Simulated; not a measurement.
# Ge4N4O2, a composed functional: a self-consistent calculation at fixed positions

Program: an electronic-structure code (development build), plane waves with its own PAW datasets. The cell is strained, with displaced atoms. It was generated, and needn't be a real material.

## Input

Lengths are in Å, energies in eV and positions fractional. Keys for the starting density, mixing and convergence are left out.

```yaml
crystal:
  lattice:
    - [4.631205, 2.838585, -0.007771]
    - [4.63472, -2.844291, -0.010157]
    - [0.009828, -0.002124, -5.110608]
  atoms:
    - { symbol: Ge, position: [0.313394, 0.030851, 0.620082] }
    - { symbol: Ge, position: [0.690877, 0.001883, 0.1417] }
    - { symbol: Ge, position: [0.954631, 0.706639, 0.658004] }
    - { symbol: Ge, position: [0.020206, 0.294709, 0.146856] }
    - { symbol: "N", position: [0.351353, 0.021966, 0.306357] }
    - { symbol: "N", position: [0.648357, 0.935423, 0.763483] }
    - { symbol: "N", position: [0.934493, 0.676473, 0.279112] }
    - { symbol: "N", position: [0.065507, 0.311777, 0.780398] }
    - { symbol: O, position: [0.266173, 0.712448, 0.769261] }
    - { symbol: O, position: [0.725151, 0.306691, 0.265039] }
kpoints:
  mp_grid: { grid: [4, 4, 4], shift: [0.0, 0.5, 0.5] }
magnetization:
  spin_polarized: false
scf:
  occupations: { method: fermi_dirac }
  lower_state_search: "off"
hamiltonian:
  pseudopotentials: { kind: paw }
  xc:
    exchange: { pbe: { weight: 1.0, kappa: 1.3, mu: 0.2562 } }
    correlation: lyp
basis:
  ecutwfc: 420
```

## Result

- Free energy: -19965.8403 eV per cell, -1996.5840 eV per atom (its zero depends on the PAW datasets)
- Energy extrapolated to zero smearing: -19965.8403 eV per cell
- Valence electrons: 88
- k-points at the start of the run: 32
- Spin: not polarised

Electrons near each atom are the smooth valence density's integral over a sphere (radii in Å: Ge 1.40, N 1.02, O 0.95). The spheres may overlap, only waves up to 11 Å⁻¹ are summed, and the values aren't ionic charges.

| Atom | Electrons |
|---|---|
| Ge 1 | 14.98 |
| Ge 2 | 13.80 |
| Ge 3 | 14.37 |
| Ge 4 | 14.18 |
| N 5 | 5.26 |
| N 6 | 5.28 |
| N 7 | 5.02 |
| N 8 | 5.13 |
| O 9 | 5.68 |
| O 10 | 5.79 |

Long-wave Fourier components of the smooth valence density, as the integral over the cell of the density times exp(-iG·r), in electrons:

| h k l | d, Å | Re | Im |
|---|---|---|---|
| 0 0 1 | 5.111 | -1.51 | -0.29 |
| 0 1 0 | 4.847 | 18.1 | -1.01 |
| 1 0 0 | 4.842 | 15.3 | 1.76 |
| 1 1 0 | 4.633 | -23.6 | -1.11 |
| 0 1 1 | 3.522 | -21.2 | -10.3 |
| 1 0 1 | 3.517 | 19.0 | 10.6 |
| 1 0 -1 | 3.513 | -15.0 | 9.78 |
| 0 1 -1 | 3.512 | 17.0 | -9.58 |
| 1 1 1 | 3.439 | 0.64 | -0.84 |
| 1 1 -1 | 3.426 | 5.74 | 5.00 |
| 1 -1 0 | 2.841 | -17.0 | -0.89 |
| 1 2 0 | 2.715 | -34.2 | -0.18 |
| 2 1 0 | 2.712 | -28.9 | -0.50 |
| 0 0 2 | 2.555 | -26.2 | -27.1 |

This state isn't known to be the ground state.
